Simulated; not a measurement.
# Pb2Br2F2, PBE: a self-consistent calculation at fixed positions

Program: an electronic-structure code (development build), plane waves with its own PAW datasets. The cell matches entry 1010469 of the Crystallography Open Database, at 1.034 times its volume per atom.

## Input

Lengths are in Å, energies in eV and positions fractional. Keys for the starting density, mixing and convergence are left out.

```yaml
crystal:
  lattice:
    - [4.227399, 0.0, 0.0]
    - [0.0, 4.227399, 0.0]
    - [0.0, 0.0, 7.676066]
  atoms:
    - { symbol: Pb, position: [0.0, 0.5, 0.195] }
    - { symbol: Pb, position: [0.5, 0.0, 0.805] }
    - { symbol: Br, position: [0.0, 0.5, 0.65] }
    - { symbol: Br, position: [0.5, 0.0, 0.35] }
    - { symbol: F, position: [0.5, 0.5, 0.0] }
    - { symbol: F, position: [0.0, 0.0, 0.0] }
kpoints:
  mp_grid: { grid: [4, 4, 3], shift: [0.0, 0.0, 0.0] }
magnetization:
  spin_polarized: false
scf:
  occupations: { method: fermi_dirac }
  lower_state_search: "off"
hamiltonian:
  pseudopotentials: { kind: paw }
  xc: pbe
basis:
  ecutwfc: 420
```

## Result

- Free energy: -31000.3217 eV per cell, -5166.7203 eV per atom (its zero depends on the PAW datasets)
- Energy extrapolated to zero smearing: -31000.3217 eV per cell
- Valence electrons: 56
- k-points at the start of the run: 12
- Spin: not polarised

Electrons near each atom are the smooth valence density's integral over a sphere (radii in Å: Pb 1.40, Br 1.40, F 0.96). The spheres may overlap, only waves up to 11 Å⁻¹ are summed, and the values aren't ionic charges.

| Atom | Electrons |
|---|---|
| Pb 1 | 11.72 |
| Pb 2 | 11.72 |
| Br 3 | 6.06 |
| Br 4 | 6.06 |
| F 5 | 6.66 |
| F 6 | 6.66 |

Long-wave Fourier components of the smooth valence density, as its integral over the cell times exp(-iG·r), in electrons:

| h k l | d, Å | Re | Im |
|---|---|---|---|
| 0 0 1 | 7.676 | 14.7 | 0.00 |
| 0 0 2 | 3.838 | -4.47 | 0.00 |
| 0 1 1 | 3.703 | 0.00 | 10.3 |
| 0 1 -1 | 3.703 | 0.00 | -10.3 |
| 1 0 1 | 3.703 | 0.00 | -10.3 |
| 1 0 -1 | 3.703 | 0.00 | 10.3 |
| 1 1 0 | 2.989 | -9.52 | 0.00 |
| 1 -1 0 | 2.989 | -9.52 | 0.00 |
| 0 1 2 | 2.842 | 0.00 | 13.8 |
| 0 1 -2 | 2.842 | 0.00 | -13.8 |
| 1 0 2 | 2.842 | 0.00 | -13.8 |
| 1 0 -2 | 2.842 | 0.00 | 13.8 |
| 1 1 1 | 2.785 | 8.80 | 0.00 |
| 1 1 -1 | 2.785 | 8.80 | 0.00 |

This state isn't known to be the ground state.
